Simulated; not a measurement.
# SO2Yb2, r2SCAN0: a self-consistent calculation at fixed positions

Program: an electronic-structure code (development build), plane waves with its own PAW datasets. The cell is a known structure type with other elements put in, at an estimated volume. It was generated, and needn't be a real material.

## Input

Lengths are in Å, energies in eV and positions fractional. Keys for the starting density, mixing and convergence are left out.

```yaml
crystal:
  lattice:
    - [1.854761, 3.212538, 0.0]
    - [-1.854761, 3.212538, 0.0]
    - [0.0, 0.0, 6.39977]
  atoms:
    - { symbol: S, position: [0.0, 0.0, 0.0], spin: 0.0 }
    - { symbol: O, position: [0.3333, 0.3334, 0.64], spin: 0.0 }
    - { symbol: O, position: [0.6667, 0.6666, 0.36], spin: 0.0 }
    - { symbol: Yb, position: [0.3333, 0.3334, 0.29], spin: 1.0 }
    - { symbol: Yb, position: [0.6667, 0.6666, 0.71], spin: -1.0 }
kpoints:
  mp_grid: { grid: [6, 6, 3], shift: [0, 0, 0] }
magnetization:
  spin_polarized: true
scf:
  occupations: { method: methfessel_paxton, width: 0.127 }
hamiltonian:
  pseudopotentials: { kind: paw }
  xc: r2scan0
basis:
  ecutwfc: 500
```

## Result

- Free energy: -29654.6541 eV per cell, -5930.9308 eV per atom (its zero depends on the PAW datasets)
- Energy extrapolated to zero smearing: -29654.6541 eV per cell
- Valence electrons: 66
- k-points at the start of the run: 34
- Spin: collinear
- Total spin moment of the cell: about 0.0 μB

Electrons near each atom are the smooth valence density's integral over a sphere (radii in Å: S 1.32, O 0.95, Yb 1.40). The spheres may overlap, only waves up to 11 Å⁻¹ are summed, and the values aren't ionic charges. The spin moments are the program's own, from other spheres that don't overlap.

| Atom | Electrons | Spin moment, μB |
|---|---|---|
| S 1 | 5.53 | 0.00 |
| O 2 | 5.85 | 0.00 |
| O 3 | 5.85 | 0.00 |
| Yb 4 | 22.07 | 0.99 |
| Yb 5 | 22.07 | -0.99 |

Long-wave Fourier components of the smooth valence density, as its integral over the cell times exp(-iG·r), in electrons:

| h k l | d, Å | Re | Im |
|---|---|---|---|
| 0 0 1 | 6.400 | -12.8 | 0.00 |
| 0 1 0 | 3.212 | -18.8 | 0.00 |
| 1 1 0 | 3.212 | -18.7 | 0.00 |
| 1 0 0 | 3.212 | -18.7 | 0.00 |
| 0 0 2 | 3.200 | -28.3 | 0.00 |
| 0 1 1 | 2.871 | -11.2 | 0.00 |
| 0 1 -1 | 2.871 | 29.9 | 0.00 |
| 1 0 1 | 2.871 | -11.2 | 0.00 |
| 1 0 -1 | 2.871 | 29.9 | 0.00 |
| 1 1 1 | 2.871 | 29.9 | 0.00 |
| 1 1 -1 | 2.871 | -11.2 | 0.00 |
| 0 1 2 | 2.267 | 18.6 | 0.00 |
| 0 1 -2 | 2.267 | 8.66 | 0.00 |
| 1 0 2 | 2.267 | 18.6 | 0.00 |

This state isn't known to be the ground state.
